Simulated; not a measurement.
# Y2Cu2O2S2, r2SCAN: a self-consistent calculation at fixed positions

Program: an electronic-structure code (development build), plane waves with its own PAW datasets. The cell is a known structure type with other elements put in, then strained and with its atoms displaced. It was generated, and needn't be a real material.

## Input

Lengths are in Å, energies in eV and positions fractional. Keys for the starting density, mixing and convergence are left out.

```yaml
crystal:
  lattice:
    - [3.970239, -0.028996, 0.042324]
    - [-0.028996, 3.942781, -0.005296]
    - [0.091008, -0.011387, 8.192898]
  atoms:
    - { symbol: "Y", position: [0.251164, 0.25561, 0.146757] }
    - { symbol: "Y", position: [0.753003, 0.749405, 0.855031] }
    - { symbol: Cu, position: [0.248308, 0.738792, 0.500517] }
    - { symbol: Cu, position: [0.754035, 0.253504, 0.49817] }
    - { symbol: O, position: [0.244187, 0.751366, 0.99902] }
    - { symbol: O, position: [0.745976, 0.248233, 0.00014] }
    - { symbol: S, position: [0.247572, 0.247195, 0.663824] }
    - { symbol: S, position: [0.75319, 0.759757, 0.33409] }
kpoints:
  mp_grid: { grid: [5, 5, 3], shift: [0.5, 0.5, 0.5] }
magnetization:
  spin_polarized: false
scf:
  occupations: { method: cold, width: 0.0101 }
hamiltonian:
  pseudopotentials: { kind: paw }
  xc: r2scan
basis:
  ecutwfc: 500
```

## Result

- Free energy: -23943.0680 eV per cell, -2992.8835 eV per atom (its zero depends on the PAW datasets)
- Energy extrapolated to zero smearing: -23943.0680 eV per cell
- Valence electrons: 84
- k-points at the start of the run: 38
- Spin: not polarised

Electrons near each atom are the smooth valence density's integral over a sphere (radii in Å: Y 1.40, Cu 1.40, O 0.95, S 1.32). The spheres may overlap, only waves up to 11 Å⁻¹ are summed, and the values aren't ionic charges.

| Atom | Electrons |
|---|---|
| Y 1 | 8.77 |
| Y 2 | 8.79 |
| Cu 3 | 18.64 |
| Cu 4 | 18.64 |
| O 5 | 5.73 |
| O 6 | 5.73 |
| S 7 | 5.47 |
| S 8 | 5.48 |

Long-wave Fourier components of the smooth valence density, as its integral over the cell times exp(-iG·r), in electrons:

| h k l | d, Å | Re | Im |
|---|---|---|---|
| 0 0 1 | 8.191 | -18.5 | -0.22 |
| 0 0 2 | 4.096 | 35.9 | 0.32 |
| 1 0 0 | 3.969 | 0.87 | 0.00 |
| 0 1 0 | 3.942 | -1.36 | -0.04 |
| 1 0 1 | 3.603 | -4.18 | 0.21 |
| 0 1 -1 | 3.556 | 5.43 | 0.11 |
| 0 1 1 | 3.549 | -2.90 | 0.16 |
| 1 0 -1 | 3.542 | 3.09 | -0.01 |
| 1 0 2 | 2.882 | -13.8 | 0.19 |
| 0 1 -2 | 2.844 | 12.0 | -0.21 |
| 0 1 2 | 2.837 | -14.5 | 0.26 |
| 1 0 -2 | 2.820 | 14.4 | -0.09 |
| 1 -1 0 | 2.818 | -22.7 | 0.76 |
| 1 1 0 | 2.777 | 22.7 | 1.15 |

This state isn't known to be the ground state.
